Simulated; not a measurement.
# Pd2Si2Hf2, PBEsol: a self-consistent calculation at fixed positions

Program: an electronic-structure code (development build), plane waves with its own PAW datasets. The cell is a known structure type with other elements put in, at an estimated volume. It was generated, and needn't be a real material.

## Input

Lengths are in Å, energies in eV and positions fractional. Keys for the starting density, mixing and convergence are left out.

```yaml
crystal:
  lattice:
    - [3.383441, 0.0, 0.0]
    - [0.0, 3.383441, 0.0]
    - [0.0, 0.0, 7.518758]
  atoms:
    - { symbol: Pd, position: [0.0, 0.5, 0.618] }
    - { symbol: Pd, position: [0.5, 0.0, 0.382] }
    - { symbol: Si, position: [0.0, 0.0, 0.0] }
    - { symbol: Si, position: [0.5, 0.5, 0.0] }
    - { symbol: Hf, position: [0.0, 0.5, 0.267] }
    - { symbol: Hf, position: [0.5, 0.0, 0.733] }
kpoints:
  mp_grid: { grid: [5, 5, 3], shift: [0.5, 0.5, 0.0] }
magnetization:
  spin_polarized: false
scf:
  occupations: { method: fermi_dirac }
  lower_state_search: "off"
hamiltonian:
  pseudopotentials: { kind: paw }
  xc: pbesol
basis:
  ecutwfc: 420
```

## Result

- Free energy: -46253.2550 eV per cell, -7708.8758 eV per atom (its zero depends on the PAW datasets)
- Energy extrapolated to zero smearing: -46253.2091 eV per cell
- Valence electrons: 96
- k-points at the start of the run: 12
- Spin: not polarised

Electrons near each atom are the smooth valence density's integral over a sphere (radii in Å: Pd 1.40, Si 1.40, Hf 1.40). The spheres may overlap, only waves up to 11 Å⁻¹ are summed, and the values aren't ionic charges.

| Atom | Electrons |
|---|---|
| Pd 1 | 17.76 |
| Pd 2 | 17.76 |
| Si 3 | 4.07 |
| Si 4 | 4.07 |
| Hf 5 | 24.62 |
| Hf 6 | 24.62 |

Long-wave Fourier components of the smooth valence density, as the integral over the cell of the density times exp(-iG·r), in electrons:

| h k l | d, Å | Re | Im |
|---|---|---|---|
| 0 0 1 | 7.519 | -23.1 | 0.00 |
| 0 0 2 | 3.759 | -32.8 | 0.00 |
| 0 1 1 | 3.085 | 0.00 | 19.3 |
| 0 1 -1 | 3.085 | 0.00 | -19.3 |
| 1 0 1 | 3.085 | 0.00 | -19.3 |
| 1 0 -1 | 3.085 | 0.00 | 19.3 |
| 0 1 2 | 2.515 | 0.00 | 13.3 |
| 0 1 -2 | 2.515 | 0.00 | -13.3 |
| 1 0 2 | 2.515 | 0.00 | -13.3 |
| 1 0 -2 | 2.515 | 0.00 | 13.3 |
| 0 0 3 | 2.506 | 22.6 | 0.00 |
| 1 1 0 | 2.393 | -47.0 | 0.00 |
| 1 -1 0 | 2.393 | -47.0 | 0.00 |
| 1 1 1 | 2.280 | 16.6 | 0.00 |

This state isn't known to be the ground state.
